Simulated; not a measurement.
# Ru2LiO6Ag3, PBE: a self-consistent calculation at fixed positions

Program: an electronic-structure code (development build), plane waves with its own PAW datasets. The cell is strained, with displaced atoms. It was generated, and needn't be a real material.

## Input

Lengths are in Å, energies in eV and positions fractional. Keys for the starting density, mixing and convergence are left out.

```yaml
crystal:
  lattice:
    - [2.606999, 4.548289, -0.03249]
    - [2.617928, -4.554609, -0.001891]
    - [1.808885, 0.019138, -6.263453]
  atoms:
    - { symbol: Ru, position: [0.319192, 0.667539, 0.995735] }
    - { symbol: Ru, position: [0.6618, 0.331218, 0.001649] }
    - { symbol: Li, position: [7.2e-05, 0.987611, 0.998] }
    - { symbol: O, position: [0.397292, 0.403072, 0.842712] }
    - { symbol: O, position: [0.605559, 0.602614, 0.174404] }
    - { symbol: O, position: [0.706146, 0.053339, 0.845081] }
    - { symbol: O, position: [0.91201, 0.271595, 0.178075] }
    - { symbol: O, position: [0.267255, 0.941947, 0.159455] }
    - { symbol: O, position: [0.067448, 0.720158, 0.84426] }
    - { symbol: Ag, position: [0.822008, 0.192079, 0.496759] }
    - { symbol: Ag, position: [0.194689, 0.834118, 0.498775] }
    - { symbol: Ag, position: [0.515554, 0.529156, 0.498034] }
kpoints:
  mp_grid: { grid: [4, 4, 3], shift: [0.0, 0.5, 0.5] }
magnetization:
  spin_polarized: false
scf:
  occupations: { method: gaussian, width: 0.0164 }
  lower_state_search: "off"
hamiltonian:
  pseudopotentials: { kind: paw }
  xc: pbe
basis:
  ecutwfc: 420
```

## Result

- Free energy: -38132.0529 eV per cell, -3177.6711 eV per atom (its zero depends on the PAW datasets)
- Energy extrapolated to zero smearing: -38132.0518 eV per cell
- Valence electrons: 128
- k-points at the start of the run: 24
- Spin: not polarised

Electrons near each atom are the smooth valence density's integral over a sphere (radii in Å: Ru 1.40, Li 1.40, O 0.95, Ag 1.40). The spheres may overlap, only waves up to 11 Å⁻¹ are summed, and the values aren't ionic charges.

| Atom | Electrons |
|---|---|
| Ru 1 | 15.73 |
| Ru 2 | 15.67 |
| Li 3 | 3.68 |
| O 4 | 5.68 |
| O 5 | 5.65 |
| O 6 | 5.68 |
| O 7 | 5.68 |
| O 8 | 5.68 |
| O 9 | 5.73 |
| Ag 10 | 18.15 |
| Ag 11 | 18.06 |
| Ag 12 | 18.12 |

Long-wave Fourier components of the smooth valence density, as the integral over the cell of the density times exp(-iG·r), in electrons:

| h k l | d, Å | Re | Im |
|---|---|---|---|
| 0 0 1 | 6.251 | -3.34 | -1.26 |
| 1 -1 0 | 4.551 | -17.3 | -0.74 |
| 0 1 0 | 4.397 | -12.0 | 2.12 |
| 1 0 0 | 4.381 | -13.7 | 0.70 |
| 1 0 1 | 4.106 | -4.59 | -2.32 |
| 0 1 1 | 4.102 | -8.38 | -1.25 |
| 1 -1 1 | 3.691 | -6.44 | -2.37 |
| 1 -1 -1 | 3.668 | -5.00 | -1.84 |
| 0 1 -1 | 3.241 | -5.07 | -0.88 |
| 1 0 -1 | 3.227 | -6.84 | -0.97 |
| 0 0 2 | 3.126 | 47.9 | 2.59 |
| 1 0 2 | 2.914 | -8.86 | -1.21 |
| 0 1 2 | 2.907 | -8.39 | 1.14 |
| 1 -2 0 | 2.600 | -32.2 | -5.37 |

This state isn't known to be the ground state.
